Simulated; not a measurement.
# O7Zn2V2, a composed functional: a self-consistent calculation at fixed positions

Program: an electronic-structure code (development build), plane waves with its own PAW datasets. The cell is strained, with displaced atoms. It was generated, and needn't be a real material.

## Input

Lengths are in Å, energies in eV and positions fractional. Keys for the starting density, mixing and convergence are left out.

```yaml
crystal:
  lattice:
    - [3.57805049, 4.41987885, -0.04335233]
    - [3.6557942, -4.48374009, -0.05563663]
    - [1.71470885, -0.02149128, -4.9792674]
  atoms:
    - { symbol: O, position: [0.38504041, 0.41244003, 0.78728296] }
    - { symbol: O, position: [0.58754839, 0.58877186, 0.20183197] }
    - { symbol: O, position: [0.3775455, 0.08909227, 0.29729013] }
    - { symbol: O, position: [0.94783609, 0.64129397, 0.69378786] }
    - { symbol: O, position: [0.62144547, 0.93950223, 0.69051346] }
    - { symbol: O, position: [0.08706708, 0.37707192, 0.28351903] }
    - { symbol: Zn, position: [0.31891358, 0.69636053, 0.50071234] }
    - { symbol: Zn, position: [0.686917, 0.33483185, 0.50773554] }
    - { symbol: V, position: [0.22036252, 0.21946324, 0.12098575] }
    - { symbol: V, position: [0.79231668, 0.79522135, 0.88097575] }
    - { symbol: O, position: [0.0098928, 0.01435953, 0.99098076] }
kpoints:
  mp_grid: { grid: [4, 4, 4], shift: [0.0, 0.0, 0.0] }
magnetization:
  spin_polarized: false
scf:
  occupations: { method: tetrahedron }
  lower_state_search: "off"
hamiltonian:
  pseudopotentials: { kind: paw }
  xc:
    exchange: { pbe: { weight: 1.0, kappa: 1.18, mu: 0.246 } }
    correlation: pbesol
basis:
  ecutwfc: 420
```

## Result

- Free energy: -16544.9204 eV per cell, -1504.0837 eV per atom (its zero depends on the PAW datasets)
- Valence electrons: 92
- k-points at the start of the run: 36
- Spin: not polarised

Electrons near each atom are the smooth valence density's integral over a sphere (radii in Å: O 0.95, Zn 1.40, V 1.40). The spheres may overlap, only waves up to 11 Å⁻¹ are summed, and the values aren't ionic charges.

| Atom | Electrons |
|---|---|
| O 1 | 5.67 |
| O 2 | 5.63 |
| O 3 | 5.80 |
| O 4 | 5.70 |
| O 5 | 5.65 |
| O 6 | 5.81 |
| Zn 7 | 10.96 |
| Zn 8 | 10.83 |
| V 9 | 15.11 |
| V 10 | 13.91 |
| O 11 | 5.69 |

Long-wave Fourier components of the smooth valence density, as the integral over the cell of the density times exp(-iG·r), in electrons:

| h k l | d, Å | Re | Im |
|---|---|---|---|
| 0 1 0 | 5.449 | -5.15 | -0.33 |
| 1 0 0 | 5.367 | -4.89 | -2.33 |
| 0 0 1 | 4.955 | -3.10 | 0.54 |
| 1 -1 0 | 4.451 | 16.6 | 0.07 |
| 0 1 1 | 4.294 | -6.13 | -0.36 |
| 1 0 1 | 4.245 | -4.78 | 0.61 |
| 1 1 0 | 3.403 | -7.87 | 1.17 |
| 1 1 1 | 3.392 | -37.8 | 2.83 |
| 1 -1 -1 | 3.315 | 33.6 | 2.91 |
| 1 -1 1 | 3.308 | 32.8 | 0.47 |
| 0 1 -1 | 3.252 | 28.6 | -2.73 |
| 1 0 -1 | 3.238 | 28.6 | -1.92 |
| 1 -2 0 | 2.736 | 12.4 | 2.88 |
| 0 2 0 | 2.724 | -11.6 | 1.68 |

This state isn't known to be the ground state.
